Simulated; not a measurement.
# Ge4Nd4In2, PBE: a self-consistent calculation at fixed positions

Program: an electronic-structure code (development build), plane waves with its own PAW datasets. The cell is strained, with displaced atoms. It was generated, and needn't be a real material.

## Input

Lengths are in Å, energies in eV and positions fractional. Keys for the starting density, mixing and convergence are left out.

```yaml
crystal:
  lattice:
    - [7.406037, 0.009263, -0.020874]
    - [0.009263, 7.494824, 0.033646]
    - [-0.012044, 0.019412, 4.322028]
  atoms:
    - { symbol: Ge, position: [0.395769, 0.93032, 0.069035] }
    - { symbol: Ge, position: [0.090652, 0.389933, 0.048707] }
    - { symbol: Ge, position: [0.633079, 0.118766, 0.946149] }
    - { symbol: Ge, position: [0.89221, 0.617156, 0.042434] }
    - { symbol: Nd, position: [0.166325, 0.672436, 0.486063] }
    - { symbol: Nd, position: [0.348747, 0.202066, 0.50227] }
    - { symbol: Nd, position: [0.787901, 0.314369, 0.520217] }
    - { symbol: Nd, position: [0.696132, 0.831522, 0.557128] }
    - { symbol: In, position: [0.005359, 0.962233, 0.882137] }
    - { symbol: In, position: [0.484498, 0.469969, 0.939819] }
kpoints:
  mp_grid: { grid: [3, 3, 4], shift: [0.5, 0.0, 0.5] }
magnetization:
  spin_polarized: false
scf:
  occupations: { method: fermi_dirac }
  lower_state_search: "off"
hamiltonian:
  pseudopotentials: { kind: paw }
  xc: pbe
basis:
  ecutwfc: 420
```

## Result

- Free energy: -57697.4689 eV per cell, -5769.7469 eV per atom (its zero depends on the PAW datasets)
- Energy extrapolated to zero smearing: -57696.3084 eV per cell
- Valence electrons: 138
- k-points at the start of the run: 18
- Spin: not polarised

Electrons near each atom are the smooth valence density's integral over a sphere (radii in Å: Ge 1.40, Nd 1.40, In 1.40). The spheres may overlap, only waves up to 11 Å⁻¹ are summed, and the values aren't ionic charges.

| Atom | Electrons |
|---|---|
| Ge 1 | 13.07 |
| Ge 2 | 13.12 |
| Ge 3 | 13.32 |
| Ge 4 | 13.23 |
| Nd 5 | 11.60 |
| Nd 6 | 11.65 |
| Nd 7 | 11.68 |
| Nd 8 | 11.64 |
| In 9 | 11.53 |
| In 10 | 11.51 |

Long-wave Fourier components of the smooth valence density, as its integral over the cell times exp(-iG·r), in electrons:

| h k l | d, Å | Re | Im |
|---|---|---|---|
| 0 1 0 | 7.495 | 0.64 | -3.80 |
| 1 0 0 | 7.406 | -0.04 | 4.22 |
| 1 1 0 | 5.274 | -15.6 | 13.6 |
| 1 -1 0 | 5.261 | -16.6 | -8.45 |
| 0 0 1 | 4.322 | 22.8 | 6.52 |
| 0 1 1 | 3.759 | 2.39 | 6.33 |
| 0 2 0 | 3.747 | 5.65 | 6.31 |
| 1 0 -1 | 3.742 | 11.2 | 2.31 |
| 0 1 -1 | 3.729 | -2.85 | -8.12 |
| 1 0 1 | 3.724 | -7.49 | -2.09 |
| 2 0 0 | 3.703 | 5.75 | 0.83 |
| 1 -1 -1 | 3.357 | -3.27 | -13.8 |
| 1 2 0 | 3.347 | 2.71 | -4.52 |
| 1 1 1 | 3.347 | -15.3 | 12.7 |

This state isn't known to be the ground state.
